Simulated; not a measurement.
# K2YNaF6, PBE0: a self-consistent calculation at fixed positions

Program: an electronic-structure code (development build), plane waves with its own PAW datasets. The cell is a known structure type with other elements put in, at an estimated volume. It was generated, and needn't be a real material.

## Input

Lengths are in Å, energies in eV and positions fractional. Keys for the starting density, mixing and convergence are left out.

```yaml
crystal:
  lattice:
    - [0.0, 4.378167, 4.378167]
    - [4.378167, 0.0, 4.378167]
    - [4.378167, 4.378167, 0.0]
  atoms:
    - { symbol: K, position: [0.25, 0.25, 0.25] }
    - { symbol: K, position: [0.75, 0.75, 0.75] }
    - { symbol: "Y", position: [0.0, 0.0, 0.0] }
    - { symbol: Na, position: [0.5, 0.5, 0.5] }
    - { symbol: F, position: [0.765, 0.235, 0.235] }
    - { symbol: F, position: [0.235, 0.765, 0.235] }
    - { symbol: F, position: [0.235, 0.765, 0.765] }
    - { symbol: F, position: [0.765, 0.235, 0.765] }
    - { symbol: F, position: [0.235, 0.235, 0.765] }
    - { symbol: F, position: [0.765, 0.765, 0.235] }
kpoints:
  mp_grid: { grid: [2, 2, 2], shift: [0, 0, 0] }
magnetization:
  spin_polarized: false
scf:
  occupations: { method: fermi_dirac }
hamiltonian:
  pseudopotentials: { kind: paw }
  xc: pbe0
basis:
  ecutwfc: 420
```

## Result

The hybrid ran on the mesh above. Its free energy and density were then corrected to a 4×4×4 mesh, by adding the change that a PBE run showed between the two meshes.

- Free energy: -13281.3550 eV per cell, -1328.1355 eV per atom (its zero depends on the PAW datasets)
- Valence electrons: 80
- k-points at the start of the run: 3
- Spin: not polarised

Electrons near each atom are the smooth valence density's integral over a sphere (radii in Å: K 1.40, Y 1.40, Na 1.40, F 0.96). The spheres may overlap, only waves up to 11 Å⁻¹ are summed, and the values aren't ionic charges.

| Atom | Electrons |
|---|---|
| K 1 | 7.78 |
| K 2 | 7.78 |
| Y 3 | 9.57 |
| Na 4 | 8.38 |
| F 5 | 6.78 |
| F 6 | 6.78 |
| F 7 | 6.78 |
| F 8 | 6.78 |
| F 9 | 6.78 |
| F 10 | 6.78 |

Long-wave Fourier components of the smooth valence density, as its integral over the cell times exp(-iG·r), in electrons:

| h k l | d, Å | Re | Im |
|---|---|---|---|
| 0 0 1 | 5.056 | 3.84 | 0.00 |
| 0 1 0 | 5.056 | 3.84 | 0.00 |
| 1 0 0 | 5.056 | 3.84 | 0.00 |
| 1 1 1 | 5.056 | 3.84 | 0.00 |
| 0 1 1 | 4.378 | 14.9 | 0.00 |
| 1 0 1 | 4.378 | 14.9 | 0.00 |
| 1 1 0 | 4.378 | 14.9 | 0.00 |
| 0 1 -1 | 3.096 | 11.7 | 0.00 |
| 1 0 -1 | 3.096 | 11.7 | 0.00 |
| 1 1 2 | 3.096 | 11.7 | 0.00 |
| 1 -1 0 | 3.096 | 11.7 | 0.00 |
| 1 2 1 | 3.096 | 11.7 | 0.00 |
| 2 1 1 | 3.096 | 11.7 | 0.00 |
| 0 1 2 | 2.640 | -2.68 | 0.00 |

This state isn't known to be the ground state.
